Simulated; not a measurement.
# Bi4O6S4Na2Fe2, PBE: a self-consistent calculation at fixed positions

Program: an electronic-structure code (development build), plane waves with its own PAW datasets. The cell is a stack of two films. It was generated, and needn't be a real material.

## Input

Lengths are in Å, energies in eV and positions fractional. Keys for the starting density, mixing and convergence are left out.

```yaml
crystal:
  lattice:
    - [5.513766, 0.133226, 0.113696]
    - [0.143663, 6.046011, -0.036318]
    - [0.238448, -0.070635, 11.747661]
  atoms:
    - { symbol: Bi, position: [0.89819, 0.806944, 0.288807] }
    - { symbol: Bi, position: [0.891835, 0.270847, 0.076312] }
    - { symbol: Bi, position: [0.431751, 0.339544, 0.282057] }
    - { symbol: Bi, position: [0.404311, 0.793885, 0.037965] }
    - { symbol: O, position: [0.683222, 0.066113, 0.40548] }
    - { symbol: O, position: [0.677575, 0.072095, 0.146193] }
    - { symbol: O, position: [0.212725, 0.561969, 0.373042] }
    - { symbol: O, position: [0.665135, 0.595853, 0.400627] }
    - { symbol: O, position: [0.198842, 0.539223, 0.174593] }
    - { symbol: O, position: [0.171941, 0.026477, 0.175429] }
    - { symbol: S, position: [0.836002, 0.9828, 0.537154] }
    - { symbol: S, position: [0.34527, 0.026744, 0.77724] }
    - { symbol: S, position: [0.808873, 0.456497, 0.809242] }
    - { symbol: S, position: [0.354035, 0.52185, 0.516037] }
    - { symbol: Na, position: [0.118808, 0.790731, 0.674272] }
    - { symbol: Na, position: [0.605481, 0.245409, 0.633349] }
    - { symbol: Fe, position: [0.606113, 0.275257, 0.9268] }
    - { symbol: Fe, position: [0.082492, 0.306341, 0.913097] }
kpoints:
  mp_grid: { grid: [3, 3, 2], shift: [0.0, 0.0, 0.0] }
magnetization:
  spin_polarized: false
scf:
  occupations: { method: fermi_dirac }
  lower_state_search: "off"
hamiltonian:
  pseudopotentials: { kind: paw }
  xc: pbe
basis:
  ecutwfc: 420
```

## Result

- Free energy: -68517.3441 eV per cell, -3806.5191 eV per atom (its zero depends on the PAW datasets)
- Energy extrapolated to zero smearing: -68517.0697 eV per cell
- Valence electrons: 170
- k-points at the start of the run: 10
- Spin: not polarised

Electrons near each atom are the smooth valence density's integral over a sphere (radii in Å: Bi 1.40, O 0.95, S 1.32, Na 1.40, Fe 1.40). The spheres may overlap, only waves up to 11 Å⁻¹ are summed, and the values aren't ionic charges.

| Atom | Electrons |
|---|---|
| Bi 1 | 12.56 |
| Bi 2 | 13.40 |
| Bi 3 | 12.78 |
| Bi 4 | 12.50 |
| O 5 | 5.53 |
| O 6 | 5.69 |
| O 7 | 5.63 |
| O 8 | 5.45 |
| O 9 | 5.55 |
| O 10 | 5.51 |
| S 11 | 5.35 |
| S 12 | 5.17 |
| S 13 | 5.47 |
| S 14 | 5.17 |
| Na 15 | 8.46 |
| Na 16 | 8.61 |
| Fe 17 | 15.72 |
| Fe 18 | 15.96 |

Long-wave Fourier components of the smooth valence density, as its integral over the cell times exp(-iG·r), in electrons:

| h k l | d, Å | Re | Im |
|---|---|---|---|
| 0 0 1 | 11.739 | 24.5 | -21.7 |
| 0 1 0 | 6.040 | -4.79 | -27.6 |
| 0 0 2 | 5.870 | 2.50 | 8.08 |
| 1 0 0 | 5.505 | -4.26 | 4.29 |
| 0 1 -1 | 5.401 | -12.9 | -28.5 |
| 0 1 1 | 5.342 | 12.6 | -26.3 |
| 1 0 1 | 5.066 | 5.59 | -4.19 |
| 1 0 -1 | 4.907 | 4.41 | -5.43 |
| 0 1 -2 | 4.238 | -14.6 | 7.64 |
| 0 1 2 | 4.181 | 8.38 | -31.4 |
| 1 1 0 | 4.170 | 20.4 | 21.6 |
| 1 0 2 | 4.101 | -14.0 | 5.85 |
| 1 -1 0 | 3.975 | -16.3 | 0.26 |
| 1 1 1 | 3.957 | 16.4 | -31.5 |

This state isn't known to be the ground state.
